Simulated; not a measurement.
# K3LiGe2As4, r2SCAN with spin-orbit coupling: a self-consistent calculation at fixed positions

Program: an electronic-structure code (development build), plane waves with its own PAW datasets. The cell is a crystal's, with a point defect. It was generated, and needn't be a real material.

## Input

Lengths are in Å, energies in eV and positions fractional. Keys for the starting density, mixing and convergence are left out.

```yaml
crystal:
  lattice:
    - [-0.043813, -0.04342, 6.352458]
    - [6.395461, -3.412616, 3.155062]
    - [6.466983, 3.465022, -3.243999]
  atoms:
    - { symbol: K, position: [0.347077, 0.026355, 0.700392] }
    - { symbol: Li, position: [0.630321, 0.004286, 0.283699] }
    - { symbol: K, position: [0.121682, 0.716729, 0.037358] }
    - { symbol: K, position: [0.833289, 0.325085, 0.982347] }
    - { symbol: Ge, position: [0.221899, 0.517041, 0.504941] }
    - { symbol: Ge, position: [0.76613, 0.48481, 0.504586] }
    - { symbol: As, position: [0.339707, 0.772884, 0.482428] }
    - { symbol: As, position: [0.628238, 0.243244, 0.577221] }
    - { symbol: As, position: [0.183563, 0.421259, 0.799604] }
    - { symbol: As, position: [0.849185, 0.550346, 0.268194] }
kpoints:
  mp_grid: { grid: [4, 3, 3], shift: [0.0, 0.5, 0.5] }
magnetization:
  noncollinear: true
  spin_orbit: true
scf:
  occupations: { method: gaussian, width: 0.2357 }
hamiltonian:
  pseudopotentials: { kind: paw_fr }
  xc: r2scan
basis:
  ecutwfc: 500
```

## Result

- Free energy: -32880.4713 eV per cell, -3288.0471 eV per atom (its zero depends on the PAW datasets)
- Energy extrapolated to zero smearing: -32880.4713 eV per cell
- Valence electrons: 118
- k-points at the start of the run: 19
- Spin: spinor wavefunctions, with every site's spin moment under 0.01 μB

Electrons near each atom are the smooth valence density's integral over a sphere (radii in Å: K 1.40, Li 1.40, Ge 1.40, As 1.40). The spheres may overlap, only waves up to 11 Å⁻¹ are summed, and the values aren't ionic charges.

| Atom | Electrons |
|---|---|
| K 1 | 7.89 |
| Li 2 | 2.20 |
| K 3 | 7.84 |
| K 4 | 7.86 |
| Ge 5 | 13.50 |
| Ge 6 | 13.32 |
| As 7 | 14.11 |
| As 8 | 14.26 |
| As 9 | 14.17 |
| As 10 | 14.57 |

Long-wave Fourier components of the smooth valence density, as its integral over the cell times exp(-iG·r), in electrons:

| h k l | d, Å | Re | Im |
|---|---|---|---|
| 0 1 1 | 6.431 | 34.5 | 2.30 |
| 0 0 1 | 6.055 | -35.9 | 8.89 |
| 0 1 0 | 6.015 | -42.2 | -2.88 |
| 1 0 -1 | 5.726 | 0.91 | 9.74 |
| 1 1 0 | 5.664 | -1.67 | -2.16 |
| 1 1 -1 | 4.684 | 2.36 | 4.38 |
| 1 0 0 | 4.621 | 3.07 | -5.50 |
| 1 0 -2 | 3.815 | -13.9 | -10.8 |
| 1 -1 -1 | 3.761 | 26.4 | 4.85 |
| 1 2 0 | 3.758 | 20.8 | 1.08 |
| 1 1 1 | 3.744 | -19.9 | 4.16 |
| 0 1 2 | 3.645 | -16.8 | -3.32 |
| 0 2 1 | 3.619 | -23.8 | 2.16 |
| 1 -1 -2 | 3.576 | -7.55 | -4.74 |

This state isn't known to be the ground state.
